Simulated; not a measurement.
# SiH4, HSE06: a self-consistent calculation at fixed positions

Program: an electronic-structure code (development build), plane waves with its own PAW datasets. The system is an isolated atom, molecule or cluster in a periodic box.

## Input

Lengths are in Å, energies in eV and positions fractional. Keys for the starting density, mixing and convergence are left out.

```yaml
crystal:
  lattice:
    - [12.053616, 0.0, 0.0]
    - [0.0, 12.186711, 0.0]
    - [0.0, 0.0, 12.121634]
  atoms:
    - { symbol: Si, position: [0.468708502, 0.500528945, 0.529528325] }
    - { symbol: H, position: [0.58314219, 0.496494123, 0.547769603] }
    - { symbol: H, position: [0.428980851, 0.587694846, 0.580079434] }
    - { symbol: H, position: [0.441814797, 0.488131953, 0.414518695] }
    - { symbol: H, position: [0.41685781, 0.412305154, 0.585481305] }
kpoints:
  mp_grid: { grid: [1, 1, 1], shift: [0, 0, 0] }
magnetization:
  spin_polarized: false
scf:
  occupations: { method: fermi_dirac }
hamiltonian:
  pseudopotentials: { kind: paw }
  xc: hse06
basis:
  ecutwfc: 420
```

## Result

- Free energy: -699.3860 eV per cell, -139.8772 eV per atom (its zero depends on the PAW datasets)
- Valence electrons: 8
- k-points at the start of the run: 1
- Spin: not polarised

Electrons near each atom are the smooth valence density's integral over a sphere (radii in Å: Si 1.40, H 0.66). The spheres may overlap, only waves up to 11 Å⁻¹ are summed, and the values aren't ionic charges.

| Atom | Electrons |
|---|---|
| Si 1 | 4.42 |
| H 2 | 0.78 |
| H 3 | 0.84 |
| H 4 | 0.75 |
| H 5 | 0.77 |

Long-wave Fourier components of the smooth valence density, as its integral over the cell times exp(-iG·r), in electrons:

| h k l | d, Å | Re | Im |
|---|---|---|---|
| 0 1 0 | 12.187 | -7.31 | -0.10 |
| 0 0 1 | 12.122 | -7.09 | 1.46 |
| 1 0 0 | 12.054 | -7.10 | -1.50 |
| 0 1 1 | 8.594 | 6.49 | -1.16 |
| 0 1 -1 | 8.594 | 6.51 | 1.32 |
| 1 1 0 | 8.570 | 6.45 | 1.36 |
| 1 -1 0 | 8.570 | 6.55 | 1.22 |
| 1 0 1 | 8.547 | 6.56 | 0.01 |
| 1 0 -1 | 8.547 | 6.05 | 2.52 |
| 1 1 1 | 6.998 | -5.89 | -0.08 |
| 1 1 -1 | 6.998 | -5.59 | -2.19 |
| 1 -1 1 | 6.998 | -6.02 | 0.05 |
| 1 -1 -1 | 6.998 | -5.62 | -2.11 |
| 0 2 0 | 6.093 | 5.56 | 0.19 |

This state isn't known to be the ground state.
